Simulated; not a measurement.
# SbBa2O6Nd, PBE: a self-consistent calculation at fixed positions

Program: an electronic-structure code (development build), plane waves with its own PAW datasets. The cell is strained, with displaced atoms. It was generated, and needn't be a real material.

## Input

Lengths are in Å, energies in eV and positions fractional. Keys for the starting density, mixing and convergence are left out.

```yaml
crystal:
  lattice:
    - [0.03216, 4.143478, 4.133024]
    - [4.201201, 0.014279, 4.150905]
    - [4.206647, 4.166805, 0.008834]
  atoms:
    - { symbol: Sb, position: [0.006104, 0.003707, 0.996616] }
    - { symbol: Ba, position: [0.250561, 0.250279, 0.24676] }
    - { symbol: Ba, position: [0.749569, 0.754241, 0.747919] }
    - { symbol: O, position: [0.757519, 0.239541, 0.23269] }
    - { symbol: O, position: [0.240224, 0.761469, 0.241185] }
    - { symbol: O, position: [0.233538, 0.768774, 0.76424] }
    - { symbol: O, position: [0.761167, 0.233597, 0.766354] }
    - { symbol: O, position: [0.234423, 0.230847, 0.766768] }
    - { symbol: O, position: [0.762646, 0.756034, 0.241641] }
    - { symbol: Nd, position: [0.499485, 0.500453, 0.489699] }
kpoints:
  mp_grid: { grid: [4, 4, 4], shift: [0.0, 0.5, 0.5] }
magnetization:
  spin_polarized: false
scf:
  occupations: { method: fermi_dirac }
  lower_state_search: "off"
hamiltonian:
  pseudopotentials: { kind: paw }
  xc: pbe
basis:
  ecutwfc: 420
```

## Result

- Free energy: -29127.4296 eV per cell, -2912.7430 eV per atom (its zero depends on the PAW datasets)
- Energy extrapolated to zero smearing: -29127.1423 eV per cell
- Valence electrons: 85
- k-points at the start of the run: 32
- Spin: not polarised

Electrons near each atom are the smooth valence density's integral over a sphere (radii in Å: Sb 1.40, Ba 1.40, O 0.95, Nd 1.40). The spheres may overlap, only waves up to 11 Å⁻¹ are summed, and the values aren't ionic charges.

| Atom | Electrons |
|---|---|
| Sb 1 | 14.23 |
| Ba 2 | 7.39 |
| Ba 3 | 7.39 |
| O 4 | 5.77 |
| O 5 | 5.78 |
| O 6 | 5.75 |
| O 7 | 5.75 |
| O 8 | 5.81 |
| O 9 | 5.74 |
| Nd 10 | 12.08 |

Long-wave Fourier components of the smooth valence density, as its integral over the cell times exp(-iG·r), in electrons:

| h k l | d, Å | Re | Im |
|---|---|---|---|
| 1 1 1 | 4.822 | 4.25 | -1.04 |
| 0 0 1 | 4.808 | 4.41 | -0.41 |
| 0 1 0 | 4.800 | 4.51 | -0.21 |
| 1 0 0 | 4.773 | 4.00 | -0.42 |
| 0 1 1 | 4.188 | 19.8 | 0.76 |
| 1 0 1 | 4.148 | 19.6 | 0.77 |
| 1 1 0 | 4.138 | 19.7 | -0.88 |
| 1 1 2 | 2.960 | 13.0 | 0.93 |
| 1 2 1 | 2.953 | 13.0 | -0.65 |
| 1 0 -1 | 2.934 | 12.8 | -1.33 |
| 1 -1 0 | 2.934 | 12.8 | -0.59 |
| 0 1 -1 | 2.933 | 12.8 | -2.29 |
| 2 1 1 | 2.926 | 12.7 | -0.01 |
| 1 2 2 | 2.530 | 1.25 | -0.98 |

This state isn't known to be the ground state.
